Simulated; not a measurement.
# NdSi6, r2SCAN: a self-consistent calculation at fixed positions

Program: an electronic-structure code (development build), plane waves with its own PAW datasets. The cell is a known structure type with other elements put in, at an estimated volume. It was generated, and needn't be a real material.

## Input

Lengths are in Å, energies in eV and positions fractional. Keys for the starting density, mixing and convergence are left out.

```yaml
crystal:
  lattice:
    - [4.97550402, 0.0, 0.0]
    - [0.0, 4.97550402, 0.0]
    - [0.0, 0.0, 4.97550402]
  atoms:
    - { symbol: Nd, position: [0.0, 0.0, 0.0] }
    - { symbol: Si, position: [0.2043, 0.5, 0.5] }
    - { symbol: Si, position: [0.5, 0.2043, 0.5] }
    - { symbol: Si, position: [0.7957, 0.5, 0.5] }
    - { symbol: Si, position: [0.5, 0.7957, 0.5] }
    - { symbol: Si, position: [0.5, 0.5, 0.2043] }
    - { symbol: Si, position: [0.5, 0.5, 0.7957] }
kpoints:
  mp_grid: { grid: [4, 4, 4], shift: [0.0, 0.0, 0.0] }
magnetization:
  spin_polarized: false
scf:
  occupations: { method: fermi_dirac, width: 0.0905 }
  lower_state_search: standard
hamiltonian:
  pseudopotentials: { kind: paw }
  xc: r2scan
basis:
  ecutwfc: 500
```

## Result

- Free energy: -11163.9359 eV per cell, -1594.8480 eV per atom (its zero depends on the PAW datasets)
- Energy extrapolated to zero smearing: -11163.7394 eV per cell
- Valence electrons: 38
- k-points at the start of the run: 36 (the crystal's symmetry wasn't imposed)
- Spin: not polarised

Electrons near each atom are the smooth valence density's integral over a sphere (radii in Å: Nd 1.40, Si 1.40). The spheres may overlap, only waves up to 11 Å⁻¹ are summed, and the values aren't ionic charges.

| Atom | Electrons |
|---|---|
| Nd 1 | 11.43 |
| Si 2 | 4.88 |
| Si 3 | 4.88 |
| Si 4 | 4.88 |
| Si 5 | 4.88 |
| Si 6 | 4.88 |
| Si 7 | 4.88 |

Long-wave Fourier components of the smooth valence density, as its integral over the cell times exp(-iG·r), in electrons:

| h k l | d, Å | Re | Im |
|---|---|---|---|
| 0 0 1 | 4.976 | 1.25 | 0.00 |
| 0 1 0 | 4.976 | 1.25 | 0.00 |
| 1 0 0 | 4.976 | 1.25 | 0.00 |
| 0 1 1 | 3.518 | 9.26 | 0.00 |
| 0 1 -1 | 3.518 | 9.26 | 0.00 |
| 1 0 1 | 3.518 | 9.26 | 0.00 |
| 1 0 -1 | 3.518 | 9.26 | 0.00 |
| 1 1 0 | 3.518 | 9.26 | 0.00 |
| 1 -1 0 | 3.518 | 9.26 | 0.00 |
| 1 1 1 | 2.873 | 7.70 | 0.00 |
| 1 1 -1 | 2.873 | 7.70 | 0.00 |
| 1 -1 1 | 2.873 | 7.70 | 0.00 |
| 1 -1 -1 | 2.873 | 7.70 | 0.00 |
| 0 0 2 | 2.488 | 6.64 | 0.00 |

This state isn't known to be the ground state.
